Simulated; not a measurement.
# ZnSc, a composed functional: a self-consistent calculation at fixed positions

Program: an electronic-structure code (development build), plane waves with its own PAW datasets. The cell matches entry 1527719 of the Crystallography Open Database, at 1.020 times its volume per atom.

## Input

Lengths are in Å, energies in eV and positions fractional. Keys for the starting density, mixing and convergence are left out.

```yaml
crystal:
  lattice:
    - [3.372027, 0.0, 0.0]
    - [0.0, 3.372027, 0.0]
    - [0.0, 0.0, 3.372027]
  atoms:
    - { symbol: Zn, position: [0.5, 0.5, 0.5] }
    - { symbol: Sc, position: [0.0, 0.0, 0.0] }
kpoints:
  mp_grid: { grid: [3, 3, 3], shift: [0, 0, 0] }
magnetization:
  spin_polarized: false
scf:
  occupations: { method: cold, width: 0.0472 }
hamiltonian:
  pseudopotentials: { kind: paw }
  xc:
    exchange: pbe
    correlation: pbe
    exx: [{ coeff: 0.23, omega: 0.661 }, { coeff: 0.082 }]
basis:
  ecutwfc: 420
```

## Result

The hybrid ran on the mesh above. Its free energy and density were then corrected to a 5×5×5 mesh, by adding the change that a PBE run showed between the two meshes.

- Free energy: -5455.6761 eV per cell, -2727.8381 eV per atom (its zero depends on the PAW datasets)
- Valence electrons: 23
- k-points at the start of the run: 4
- Spin: not polarised

Electrons near each atom are the smooth valence density's integral over a sphere (radii in Å: Zn 1.40, Sc 1.40). The spheres may overlap, only waves up to 11 Å⁻¹ are summed, and the values aren't ionic charges.

| Atom | Electrons |
|---|---|
| Zn 1 | 11.31 |
| Sc 2 | 9.43 |

Long-wave Fourier components of the smooth valence density, as its integral over the cell times exp(-iG·r), in electrons:

| h k l | d, Å | Re | Im |
|---|---|---|---|
| 0 0 1 | 3.372 | -2.18 | 0.00 |
| 0 1 0 | 3.372 | -2.18 | 0.00 |
| 1 0 0 | 3.372 | -2.18 | 0.00 |
| 0 1 1 | 2.384 | 12.3 | 0.00 |
| 0 1 -1 | 2.384 | 12.3 | 0.00 |
| 1 0 1 | 2.384 | 12.3 | 0.00 |
| 1 0 -1 | 2.384 | 12.3 | 0.00 |
| 1 1 0 | 2.384 | 12.3 | 0.00 |
| 1 -1 0 | 2.384 | 12.3 | 0.00 |
| 1 1 1 | 1.947 | -2.20 | 0.00 |
| 1 1 -1 | 1.947 | -2.20 | 0.00 |
| 1 -1 1 | 1.947 | -2.20 | 0.00 |
| 1 -1 -1 | 1.947 | -2.20 | 0.00 |
| 0 0 2 | 1.686 | 8.57 | 0.00 |

This state isn't known to be the ground state.
